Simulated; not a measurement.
# Br4Cd2, PBEsol: a self-consistent calculation at fixed positions

Program: an electronic-structure code (development build), plane waves with its own PAW datasets. The cell matches entry 8104257 of the Crystallography Open Database, at 1.039 times its volume per atom.

## Input

Lengths are in Å, energies in eV and positions fractional. Keys for the starting density, mixing and convergence are left out.

```yaml
crystal:
  lattice:
    - [2.018028, 3.495327, 0.0]
    - [-2.018028, 3.495327, 0.0]
    - [0.0, 0.0, 12.721935]
  atoms:
    - { symbol: Br, position: [0.3333, 0.3334, 0.0] }
    - { symbol: Br, position: [0.6666, 0.6667, 0.5] }
    - { symbol: Cd, position: [0.3333, 0.3334, 0.375] }
    - { symbol: Cd, position: [0.6666, 0.6667, 0.875] }
    - { symbol: Br, position: [0.0, 0.0, 0.25] }
    - { symbol: Br, position: [0.0, 0.0, 0.75] }
kpoints:
  mp_grid: { grid: [5, 5, 2], shift: [0.0, 0.0, 0.0] }
magnetization:
  spin_polarized: false
scf:
  occupations: { method: fermi_dirac, width: 0.097 }
  lower_state_search: "off"
hamiltonian:
  pseudopotentials: { kind: paw }
  xc: pbesol
basis:
  ecutwfc: 420
```

## Result

- Free energy: -27319.0851 eV per cell, -4553.1808 eV per atom (its zero depends on the PAW datasets)
- Energy extrapolated to zero smearing: -27319.0851 eV per cell
- Valence electrons: 68
- k-points at the start of the run: 18
- Spin: not polarised

Electrons near each atom are the smooth valence density's integral over a sphere (radii in Å: Br 1.40, Cd 1.40). The spheres may overlap, only waves up to 11 Å⁻¹ are summed, and the values aren't ionic charges.

| Atom | Electrons |
|---|---|
| Br 1 | 6.03 |
| Br 2 | 6.03 |
| Cd 3 | 18.55 |
| Cd 4 | 18.55 |
| Br 5 | 6.03 |
| Br 6 | 6.03 |

Long-wave Fourier components of the smooth valence density, as its integral over the cell times exp(-iG·r), in electrons:

| h k l | d, Å | Re | Im |
|---|---|---|---|
| 0 0 2 | 6.361 | 0.00 | 35.9 |
| 1 0 0 | 3.495 | -11.0 | -0.01 |
| 0 1 0 | 3.495 | -11.0 | 0.01 |
| 1 1 0 | 3.495 | -11.0 | 0.00 |
| 1 0 1 | 3.370 | -17.6 | 11.6 |
| 1 0 -1 | 3.370 | 17.6 | 11.6 |
| 0 1 1 | 3.370 | -17.6 | 11.6 |
| 0 1 -1 | 3.370 | 17.6 | 11.6 |
| 1 1 1 | 3.370 | 17.6 | -11.6 |
| 1 1 -1 | 3.370 | -17.6 | -11.6 |
| 0 0 4 | 3.180 | -15.3 | 0.00 |
| 1 0 2 | 3.063 | -8.86 | -13.6 |
| 1 0 -2 | 3.063 | -8.87 | 13.6 |
| 0 1 2 | 3.063 | -8.87 | -13.6 |

This state isn't known to be the ground state.
